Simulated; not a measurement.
# Zn8Ga4N4, r2SCAN: a self-consistent calculation at fixed positions

Program: an electronic-structure code (development build), plane waves with its own PAW datasets. The cell is a known structure type with other elements put in, then strained and with its atoms displaced. It was generated, and needn't be a real material.

## Input

Lengths are in Å, energies in eV and positions fractional. Keys for the starting density, mixing and convergence are left out.

```yaml
crystal:
  lattice:
    - [5.878673, 0.018301, 0.091147]
    - [0.022049, 7.00557, 0.02022]
    - [0.088221, 0.016244, 5.587694]
  atoms:
    - { symbol: Zn, position: [0.380053, 0.333145, 0.666598] }
    - { symbol: Zn, position: [0.627262, 0.672046, 0.163956] }
    - { symbol: Zn, position: [0.126835, 0.841502, 0.193124] }
    - { symbol: Zn, position: [0.855189, 0.185329, 0.685511] }
    - { symbol: Zn, position: [0.032768, 0.42275, 0.313592] }
    - { symbol: Zn, position: [0.949293, 0.542558, 0.838247] }
    - { symbol: Zn, position: [0.50268, 0.949578, 0.840722] }
    - { symbol: Zn, position: [0.518897, 0.054549, 0.348839] }
    - { symbol: Ga, position: [0.560798, 0.626791, 0.657117] }
    - { symbol: Ga, position: [0.415667, 0.381546, 0.145586] }
    - { symbol: Ga, position: [0.944582, 0.125928, 0.12721] }
    - { symbol: Ga, position: [0.04735, 0.863044, 0.636629] }
    - { symbol: "N", position: [0.074973, 0.384868, 0.636655] }
    - { symbol: "N", position: [0.934092, 0.6186, 0.121399] }
    - { symbol: "N", position: [0.411312, 0.873178, 0.135588] }
    - { symbol: "N", position: [0.574101, 0.12267, 0.664644] }
kpoints:
  mp_grid: { grid: [3, 3, 3], shift: [0.5, 0.0, 0.5] }
magnetization:
  spin_polarized: false
scf:
  occupations: { method: fermi_dirac }
  lower_state_search: "off"
hamiltonian:
  pseudopotentials: { kind: paw }
  xc: r2scan
total_charge: 1
basis:
  ecutwfc: 500
```

## Result

- Free energy: -43307.4619 eV per cell, -2706.7164 eV per atom (its zero depends on the PAW datasets)
- Energy extrapolated to zero smearing: -43307.3799 eV per cell
- Valence electrons: 167
- k-points at the start of the run: 14
- Spin: not polarised

Electrons near each atom are the smooth valence density's integral over a sphere (radii in Å: Zn 1.40, Ga 1.40, N 1.02). The spheres may overlap, only waves up to 11 Å⁻¹ are summed, and the values aren't ionic charges.

| Atom | Electrons |
|---|---|
| Zn 1 | 12.07 |
| Zn 2 | 11.93 |
| Zn 3 | 12.25 |
| Zn 4 | 12.21 |
| Zn 5 | 12.13 |
| Zn 6 | 12.79 |
| Zn 7 | 12.75 |
| Zn 8 | 11.84 |
| Ga 9 | 11.95 |
| Ga 10 | 11.93 |
| Ga 11 | 11.99 |
| Ga 12 | 11.82 |
| N 13 | 5.16 |
| N 14 | 5.19 |
| N 15 | 5.19 |
| N 16 | 5.40 |

Long-wave Fourier components of the smooth valence density, as its integral over the cell times exp(-iG·r), in electrons:

| h k l | d, Å | Re | Im |
|---|---|---|---|
| 0 1 0 | 7.005 | -1.17 | -2.04 |
| 1 0 0 | 5.876 | -0.35 | 2.16 |
| 0 0 1 | 5.586 | 2.88 | 1.11 |
| 1 1 0 | 4.516 | -8.23 | -0.44 |
| 1 -1 0 | 4.489 | -5.19 | 2.55 |
| 0 1 1 | 4.379 | 3.17 | 8.78 |
| 0 1 -1 | 4.355 | -5.77 | 11.7 |
| 1 0 1 | 4.113 | -6.97 | -0.91 |
| 1 0 -1 | 3.987 | 10.3 | 5.66 |
| 1 1 1 | 3.560 | -5.84 | -9.04 |
| 1 -1 1 | 3.534 | -0.19 | -3.37 |
| 0 2 0 | 3.503 | 7.52 | 4.32 |
| 1 1 -1 | 3.465 | 2.38 | -8.79 |
| 1 -1 -1 | 3.465 | 1.87 | 1.70 |

This state isn't known to be the ground state.
